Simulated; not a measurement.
# Cr6Ge3Tm2, a composed functional: a self-consistent calculation at fixed positions

Program: an electronic-structure code (development build), plane waves with its own PAW datasets. The cell is a known structure type with other elements put in, at an estimated volume. It was generated, and needn't be a real material.

## Input

Lengths are in Å, energies in eV and positions fractional. Keys for the starting density, mixing and convergence are left out.

```yaml
crystal:
  lattice:
    - [7.38116469, 0.0, 0.0]
    - [-3.69058235, 6.39227889, 0.0]
    - [0.0, 0.0, 3.97323577]
  atoms:
    - { symbol: Cr, position: [0.188, 0.0, 0.0], spin: 3.0 }
    - { symbol: Cr, position: [0.812, 0.812, 0.0], spin: 3.0 }
    - { symbol: Cr, position: [0.0, 0.188, 0.0], spin: 3.0 }
    - { symbol: Ge, position: [0.3775, 0.0, 0.5] }
    - { symbol: Ge, position: [0.6225, 0.6225, 0.5] }
    - { symbol: Ge, position: [0.0, 0.3775, 0.5] }
    - { symbol: Tm, position: [0.3333, 0.6667, 0.0], spin: 2.0 }
    - { symbol: Tm, position: [0.6667, 0.3333, 0.0], spin: 2.0 }
    - { symbol: Cr, position: [0.7089, 0.0, 0.5], spin: 3.0 }
    - { symbol: Cr, position: [0.2911, 0.2911, 0.5], spin: 3.0 }
    - { symbol: Cr, position: [0.0, 0.7089, 0.5], spin: 3.0 }
kpoints:
  mp_grid: { grid: [3, 3, 5], shift: [0.0, 0.0, 0.5] }
magnetization:
  spin_polarized: true
scf:
  occupations: { method: fermi_dirac }
hamiltonian:
  pseudopotentials: { kind: paw }
  xc:
    exchange: { pbe: { weight: 1.0, kappa: 1.261, mu: 0.2664 } }
    correlation: { pbe: 1.0 }
basis:
  ecutwfc: 420
```

## Result

- Free energy: -59319.6215 eV per cell, -5392.6929 eV per atom (its zero depends on the PAW datasets)
- Energy extrapolated to zero smearing: -59319.2763 eV per cell
- Valence electrons: 172
- k-points at the start of the run: 23 (the crystal's symmetry wasn't imposed)
- Spin: collinear
- Total spin moment of the cell: about 8.1 μB

Electrons near each atom are the smooth valence density's integral over a sphere (radii in Å: Cr 1.40, Ge 1.40, Tm 1.40). The spheres may overlap, only waves up to 11 Å⁻¹ are summed, and the values aren't ionic charges. The spin moments are the program's own, from other spheres that don't overlap.

| Atom | Electrons | Spin moment, μB |
|---|---|---|
| Cr 1 | 13.67 | -0.72 |
| Cr 2 | 13.67 | -0.72 |
| Cr 3 | 13.67 | -0.72 |
| Ge 4 | 13.43 | -0.04 |
| Ge 5 | 13.43 | -0.04 |
| Ge 6 | 13.43 | -0.04 |
| Tm 7 | 20.86 | 1.43 |
| Tm 8 | 20.86 | 1.43 |
| Cr 9 | 13.39 | 2.33 |
| Cr 10 | 13.39 | 2.33 |
| Cr 11 | 13.39 | 2.33 |

Long-wave Fourier components of the smooth valence density, as its integral over the cell times exp(-iG·r), in electrons:

| h k l | d, Å | Re | Im |
|---|---|---|---|
| 0 1 0 | 6.392 | 2.27 | 0.00 |
| 1 -1 0 | 6.392 | 2.24 | 0.00 |
| 1 0 0 | 6.392 | 2.27 | 0.00 |
| 0 0 1 | 3.973 | 2.85 | -0.01 |
| 1 -2 0 | 3.691 | 5.67 | -12.3 |
| 1 1 0 | 3.691 | 5.67 | -12.3 |
| 2 -1 0 | 3.691 | 5.67 | 12.3 |
| 0 1 1 | 3.374 | 0.68 | 0.00 |
| 0 1 -1 | 3.374 | 0.68 | 0.00 |
| 1 -1 1 | 3.374 | 0.66 | 0.00 |
| 1 -1 -1 | 3.374 | 0.66 | 0.00 |
| 1 0 1 | 3.374 | 0.68 | 0.00 |
| 1 0 -1 | 3.374 | 0.68 | 0.00 |
| 0 2 0 | 3.196 | -16.9 | 0.00 |

This state isn't known to be the ground state. An open f shell has many self-consistent states, and a run often ends in a higher one.
